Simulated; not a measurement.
# MnK2Cl6, a composed functional: a self-consistent calculation at fixed positions

Program: an electronic-structure code (development build), plane waves with its own PAW datasets. The cell is a known structure type with other elements put in, at an estimated volume. It was generated, and needn't be a real material.

## Input

Lengths are in Å, energies in eV and positions fractional. Keys for the starting density, mixing and convergence are left out.

```yaml
crystal:
  lattice:
    - [0.0, 4.95133631, 4.95133631]
    - [4.95133631, 0.0, 4.95133631]
    - [4.95133631, 4.95133631, 0.0]
  atoms:
    - { symbol: Mn, position: [0.0, 0.0, 0.0] }
    - { symbol: K, position: [0.25, 0.25, 0.25] }
    - { symbol: K, position: [0.75, 0.75, 0.75] }
    - { symbol: Cl, position: [0.755, 0.245, 0.245] }
    - { symbol: Cl, position: [0.245, 0.755, 0.245] }
    - { symbol: Cl, position: [0.245, 0.755, 0.755] }
    - { symbol: Cl, position: [0.755, 0.245, 0.755] }
    - { symbol: Cl, position: [0.245, 0.245, 0.755] }
    - { symbol: Cl, position: [0.755, 0.755, 0.245] }
kpoints:
  mp_grid: { grid: [3, 3, 3], shift: [0.0, 0.0, 0.0] }
magnetization:
  spin_polarized: false
scf:
  occupations: { method: fermi_dirac }
  lower_state_search: "off"
hamiltonian:
  pseudopotentials: { kind: paw }
  xc:
    exchange: { pbe: { weight: 1.0, kappa: 1.05, mu: 0.2001 } }
    correlation: pbe
basis:
  ecutwfc: 420
```

## Result

- Free energy: -13434.6765 eV per cell, -1492.7418 eV per atom (its zero depends on the PAW datasets)
- Energy extrapolated to zero smearing: -13434.4906 eV per cell
- Valence electrons: 75
- k-points at the start of the run: 4
- Spin: not polarised

Electrons near each atom are the smooth valence density's integral over a sphere (radii in Å: Mn 1.40, K 1.40, Cl 1.28). The spheres may overlap, only waves up to 11 Å⁻¹ are summed, and the values aren't ionic charges.

| Atom | Electrons |
|---|---|
| Mn 1 | 14.18 |
| K 2 | 7.79 |
| K 3 | 7.79 |
| Cl 4 | 6.14 |
| Cl 5 | 6.14 |
| Cl 6 | 6.14 |
| Cl 7 | 6.14 |
| Cl 8 | 6.14 |
| Cl 9 | 6.14 |

Long-wave Fourier components of the smooth valence density, as its integral over the cell times exp(-iG·r), in electrons:

| h k l | d, Å | Re | Im |
|---|---|---|---|
| 0 0 1 | 5.717 | 14.3 | 0.00 |
| 0 1 0 | 5.717 | 14.3 | 0.00 |
| 1 0 0 | 5.717 | 14.3 | 0.00 |
| 1 1 1 | 5.717 | 14.3 | 0.00 |
| 0 1 1 | 4.951 | 9.82 | 0.00 |
| 1 0 1 | 4.951 | 9.82 | 0.00 |
| 1 1 0 | 4.951 | 9.82 | 0.00 |
| 0 1 -1 | 3.501 | 14.0 | 0.00 |
| 1 0 -1 | 3.501 | 14.0 | 0.00 |
| 1 1 2 | 3.501 | 14.0 | 0.00 |
| 1 2 1 | 3.501 | 14.0 | 0.00 |
| 1 -1 0 | 3.501 | 14.0 | 0.00 |
| 2 1 1 | 3.501 | 14.0 | 0.00 |
| 0 1 2 | 2.986 | 9.97 | 0.00 |

This state isn't known to be the ground state.
